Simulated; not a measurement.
# Ni2Se2, PBE +U: a self-consistent calculation at fixed positions

Program: an electronic-structure code (development build), plane waves with its own PAW datasets. The cell is a known structure type with other elements put in, at an estimated volume. It was generated, and needn't be a real material.

## Input

Lengths are in Å, energies in eV and positions fractional. Keys for the starting density, mixing and convergence are left out.

```yaml
crystal:
  lattice:
    - [2.79430952, 2.79430952, 0.0]
    - [-2.79430952, 2.79430952, 0.0]
    - [0.0, 0.0, 5.58861905]
  atoms:
    - { symbol: Ni, position: [0.0, 0.0, 0.0], spin: 2.0 }
    - { symbol: Ni, position: [0.5, 0.5, 0.5], spin: 2.0 }
    - { symbol: Se, position: [0.5, 0.0, 0.25] }
    - { symbol: Se, position: [0.0, 0.5, 0.75] }
kpoints:
  mp_grid: { grid: [5, 5, 3], shift: [0.0, 0.0, 0.5] }
magnetization:
  spin_polarized: true
scf:
  occupations: { method: gaussian, width: 0.0472 }
hamiltonian:
  pseudopotentials: { kind: paw }
  xc: pbe
  hubbard:
    projectors: all-electron-ortho-atomic
    sites: [{ species: Ni, l: d, u_eff: 5.81 }]
basis:
  ecutwfc: 420
```

## Result

- Free energy: -22613.9488 eV per cell, -5653.4872 eV per atom (its zero depends on the PAW datasets)
- Energy extrapolated to zero smearing: -22613.9469 eV per cell
- Valence electrons: 68
- k-points at the start of the run: 38 (the crystal's symmetry wasn't imposed)
- Spin: collinear
- Total spin moment of the cell: about 2.4 μB

Electrons near each atom are the smooth valence density's integral over a sphere (radii in Å: Ni 1.38, Se 1.40). The spheres may overlap, only waves up to 11 Å⁻¹ are summed, and the values aren't ionic charges. The spin moments are the program's own, from other spheres that don't overlap.

| Atom | Electrons | Spin moment, μB |
|---|---|---|
| Ni 1 | 17.40 | 1.05 |
| Ni 2 | 17.40 | 1.05 |
| Se 3 | 14.99 | 0.05 |
| Se 4 | 14.99 | 0.05 |

Long-wave Fourier components of the smooth valence density, as the integral over the cell of the density times exp(-iG·r), in electrons:

| h k l | d, Å | Re | Im |
|---|---|---|---|
| 0 1 1 | 3.227 | 28.0 | -22.7 |
| 0 1 -1 | 3.227 | 28.0 | 22.7 |
| 1 0 1 | 3.227 | 28.0 | 22.7 |
| 1 0 -1 | 3.227 | 28.1 | -22.6 |
| 0 0 2 | 2.794 | 5.52 | -0.05 |
| 1 1 0 | 2.794 | 5.54 | 0.05 |
| 1 -1 0 | 2.794 | 5.54 | 0.05 |
| 1 1 2 | 1.976 | 36.1 | 0.00 |
| 1 1 -2 | 1.976 | 36.3 | -0.02 |
| 1 -1 2 | 1.976 | 36.1 | 0.00 |
| 1 -1 -2 | 1.976 | 36.3 | -0.02 |
| 0 2 0 | 1.976 | 36.1 | 0.00 |
| 2 0 0 | 1.976 | 36.3 | -0.02 |
| 0 1 3 | 1.685 | 17.9 | 12.9 |

This state isn't known to be the ground state.
